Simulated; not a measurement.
# Pd4Sb4Te4, LDA: a self-consistent calculation at fixed positions

Program: an electronic-structure code (development build), plane waves with its own PAW datasets. The cell is strained, with displaced atoms. It was generated, and needn't be a real material.

## Input

Lengths are in Å, energies in eV and positions fractional. Keys for the starting density, mixing and convergence are left out.

```yaml
crystal:
  lattice:
    - [6.611037, -0.001967, 0.001353]
    - [-0.001967, 6.60727, 0.006597]
    - [0.001353, 0.006597, 6.610657]
  atoms:
    - { symbol: Pd, position: [0.968087, 0.023718, 0.078921] }
    - { symbol: Pd, position: [0.510802, 0.958813, 0.476326] }
    - { symbol: Pd, position: [0.502438, 0.499061, 0.982067] }
    - { symbol: Pd, position: [0.977444, 0.420481, 0.50279] }
    - { symbol: Sb, position: [0.681301, 0.621046, 0.674594] }
    - { symbol: Sb, position: [0.846745, 0.400997, 0.169966] }
    - { symbol: Sb, position: [0.152679, 0.883291, 0.379339] }
    - { symbol: Sb, position: [0.303809, 0.153234, 0.879357] }
    - { symbol: Te, position: [0.398133, 0.364431, 0.369449] }
    - { symbol: Te, position: [0.113869, 0.638034, 0.911282] }
    - { symbol: Te, position: [0.847312, 0.102923, 0.551477] }
    - { symbol: Te, position: [0.617963, 0.858591, 0.064976] }
kpoints:
  mp_grid: { grid: [3, 3, 3], shift: [0.0, 0.0, 0.5] }
magnetization:
  spin_polarized: false
scf:
  occupations: { method: fermi_dirac }
  lower_state_search: "off"
hamiltonian:
  pseudopotentials: { kind: paw }
  xc: lda
basis:
  ecutwfc: 420
```

## Result

- Free energy: -80030.9895 eV per cell, -6669.2491 eV per atom (its zero depends on the PAW datasets)
- Energy extrapolated to zero smearing: -80030.8836 eV per cell
- Valence electrons: 196
- k-points at the start of the run: 14
- Spin: not polarised

Electrons near each atom are the smooth valence density's integral over a sphere (radii in Å: Pd 1.40, Sb 1.40, Te 1.40). The spheres may overlap, only waves up to 11 Å⁻¹ are summed, and the values aren't ionic charges.

| Atom | Electrons |
|---|---|
| Pd 1 | 17.46 |
| Pd 2 | 17.44 |
| Pd 3 | 17.56 |
| Pd 4 | 17.69 |
| Sb 5 | 13.14 |
| Sb 6 | 13.25 |
| Sb 7 | 13.19 |
| Sb 8 | 12.97 |
| Te 9 | 14.04 |
| Te 10 | 14.06 |
| Te 11 | 14.41 |
| Te 12 | 14.19 |

Long-wave Fourier components of the smooth valence density, as its integral over the cell times exp(-iG·r), in electrons:

| h k l | d, Å | Re | Im |
|---|---|---|---|
| 1 0 0 | 6.611 | 1.75 | 9.83 |
| 0 0 1 | 6.611 | 0.36 | -11.8 |
| 0 1 0 | 6.607 | 0.10 | -4.17 |
| 0 1 1 | 4.678 | -15.8 | 2.34 |
| 1 0 1 | 4.676 | -4.17 | -10.7 |
| 1 -1 0 | 4.675 | 6.23 | 5.92 |
| 1 0 -1 | 4.674 | -5.03 | 0.08 |
| 1 1 0 | 4.672 | 0.43 | -12.6 |
| 0 1 -1 | 4.669 | -1.44 | 22.0 |
| 1 -1 -1 | 3.819 | 28.6 | -9.27 |
| 1 1 1 | 3.818 | 16.3 | -5.50 |
| 1 -1 1 | 3.815 | 32.5 | 1.31 |
| 1 1 -1 | 3.812 | 15.2 | 20.4 |
| 2 0 0 | 3.305 | 30.0 | 4.13 |

This state isn't known to be the ground state.
